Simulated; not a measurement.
# S4Pr4, PBE: a self-consistent calculation at fixed positions

Program: an electronic-structure code (development build), plane waves with its own PAW datasets. The cell is strained, with displaced atoms. It was generated, and needn't be a real material.

## Input

Lengths are in Å, energies in eV and positions fractional. Keys for the starting density, mixing and convergence are left out.

```yaml
crystal:
  lattice:
    - [-5.811503, 0.240586, -0.018587]
    - [0.018587, 0.029895, 5.817436]
    - [2.674459, 5.500361, 2.947906]
  atoms:
    - { symbol: S, position: [0.759848, 0.243772, 0.492869] }
    - { symbol: S, position: [0.231447, 0.789054, 0.486982] }
    - { symbol: S, position: [0.98539, 0.511286, 0.99024] }
    - { symbol: S, position: [0.506674, 0.983454, 0.010744] }
    - { symbol: Pr, position: [0.010797, 0.978361, 0.028247] }
    - { symbol: Pr, position: [0.508223, 0.495803, 0.985171] }
    - { symbol: Pr, position: [0.725313, 0.784083, 0.476599] }
    - { symbol: Pr, position: [0.251023, 0.246082, 0.518725] }
kpoints:
  mp_grid: { grid: [4, 4, 3], shift: [0.5, 0.0, 0.5] }
magnetization:
  spin_polarized: false
scf:
  occupations: { method: fermi_dirac }
  lower_state_search: "off"
hamiltonian:
  pseudopotentials: { kind: paw }
  xc: pbe
basis:
  ecutwfc: 420
```

## Result

- Free energy: -31360.7883 eV per cell, -3920.0985 eV per atom (its zero depends on the PAW datasets)
- Energy extrapolated to zero smearing: -31359.9714 eV per cell
- Valence electrons: 76
- k-points at the start of the run: 24
- Spin: not polarised

Electrons near each atom are the smooth valence density's integral over a sphere (radii in Å: S 1.32, Pr 1.40). The spheres may overlap, only waves up to 11 Å⁻¹ are summed, and the values aren't ionic charges.

| Atom | Electrons |
|---|---|
| S 1 | 5.43 |
| S 2 | 5.52 |
| S 3 | 5.42 |
| S 4 | 5.51 |
| Pr 5 | 10.50 |
| Pr 6 | 10.47 |
| Pr 7 | 10.51 |
| Pr 8 | 10.47 |

Long-wave Fourier components of the smooth valence density, as its integral over the cell times exp(-iG·r), in electrons:

| h k l | d, Å | Re | Im |
|---|---|---|---|
| 0 0 1 | 5.591 | -0.02 | -1.77 |
| 1 0 0 | 5.332 | -0.74 | 0.40 |
| 0 1 1 | 5.184 | -0.86 | -1.30 |
| 0 1 0 | 5.138 | 3.48 | 1.50 |
| 1 0 -1 | 4.977 | -1.56 | 2.35 |
| 1 -1 -1 | 4.120 | -0.06 | -3.65 |
| 1 1 0 | 4.091 | -0.03 | -0.27 |
| 1 1 1 | 3.413 | 13.4 | -0.53 |
| 1 -1 0 | 3.403 | 13.2 | -0.56 |
| 1 0 1 | 3.262 | 1.83 | -0.84 |
| 1 -1 -2 | 3.237 | 12.5 | 0.94 |
| 1 1 -1 | 3.201 | 12.4 | 0.91 |
| 0 1 2 | 3.154 | -1.16 | -2.73 |
| 0 1 -1 | 3.123 | -4.22 | 3.63 |

This state isn't known to be the ground state.
